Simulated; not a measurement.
# Cs2Br6Re, a composed functional +U: a self-consistent calculation at fixed positions

Program: an electronic-structure code (development build), plane waves with its own PAW datasets. The cell is a known structure type with other elements put in, at an estimated volume. It was generated, and needn't be a real material.

## Input

Lengths are in Å, energies in eV and positions fractional. Keys for the starting density, mixing and convergence are left out.

```yaml
crystal:
  lattice:
    - [0.0, 5.374943, 5.374943]
    - [5.374943, 0.0, 5.374943]
    - [5.374943, 5.374943, 0.0]
  atoms:
    - { symbol: Cs, position: [0.25, 0.25, 0.25] }
    - { symbol: Cs, position: [0.75, 0.75, 0.75] }
    - { symbol: Br, position: [0.7698, 0.2302, 0.2302] }
    - { symbol: Br, position: [0.2302, 0.7698, 0.2302] }
    - { symbol: Br, position: [0.2302, 0.7698, 0.7698] }
    - { symbol: Br, position: [0.7698, 0.2302, 0.7698] }
    - { symbol: Br, position: [0.2302, 0.2302, 0.7698] }
    - { symbol: Br, position: [0.7698, 0.7698, 0.2302] }
    - { symbol: Re, position: [0.0, 0.0, 0.0] }
kpoints:
  mp_grid: { grid: [3, 3, 3], shift: [0.0, 0.0, 0.0] }
magnetization:
  spin_polarized: false
scf:
  occupations: { method: fermi_dirac }
  lower_state_search: "off"
hamiltonian:
  pseudopotentials: { kind: paw }
  xc: { exchange: r2scan, correlation: pbe }
  hubbard:
    projectors: all-electron-ortho-atomic
    sites: [{ species: Re, l: d, u_eff: 3.37 }]
basis:
  ecutwfc: 500
```

## Result

- Free energy: -39010.8747 eV per cell, -4334.5416 eV per atom (its zero depends on the PAW datasets)
- Energy extrapolated to zero smearing: -39010.7038 eV per cell
- Valence electrons: 75
- k-points at the start of the run: 4
- Spin: not polarised

Electrons near each atom are the smooth valence density's integral over a sphere (radii in Å: Cs 1.40, Br 1.40, Re 1.40). The spheres may overlap, only waves up to 11 Å⁻¹ are summed, and the values aren't ionic charges.

| Atom | Electrons |
|---|---|
| Cs 1 | 6.69 |
| Cs 2 | 6.69 |
| Br 3 | 6.18 |
| Br 4 | 6.18 |
| Br 5 | 6.18 |
| Br 6 | 6.18 |
| Br 7 | 6.18 |
| Br 8 | 6.18 |
| Re 9 | 13.59 |

Eigenvalues of the Hubbard occupation matrices (for one spin):

- Re 9 5d: 0.41 0.41 0.66 0.66 0.66

Long-wave Fourier components of the smooth valence density, as its integral over the cell times exp(-iG·r), in electrons:

| h k l | d, Å | Re | Im |
|---|---|---|---|
| 0 0 1 | 6.206 | 17.0 | 0.00 |
| 0 1 0 | 6.206 | 17.0 | 0.00 |
| 1 0 0 | 6.206 | 17.0 | 0.00 |
| 1 1 1 | 6.206 | 17.0 | 0.00 |
| 0 1 1 | 5.375 | 10.9 | 0.00 |
| 1 0 1 | 5.375 | 10.9 | 0.00 |
| 1 1 0 | 5.375 | 10.9 | 0.00 |
| 0 1 -1 | 3.801 | 11.0 | 0.00 |
| 1 0 -1 | 3.801 | 11.0 | 0.00 |
| 1 1 2 | 3.801 | 11.0 | 0.00 |
| 1 2 1 | 3.801 | 11.0 | 0.00 |
| 1 -1 0 | 3.801 | 11.0 | 0.00 |
| 2 1 1 | 3.801 | 11.0 | 0.00 |
| 0 1 2 | 3.241 | 7.99 | 0.00 |

A later search on this cell and these settings reached a lower state, so the state above isn't the ground state.
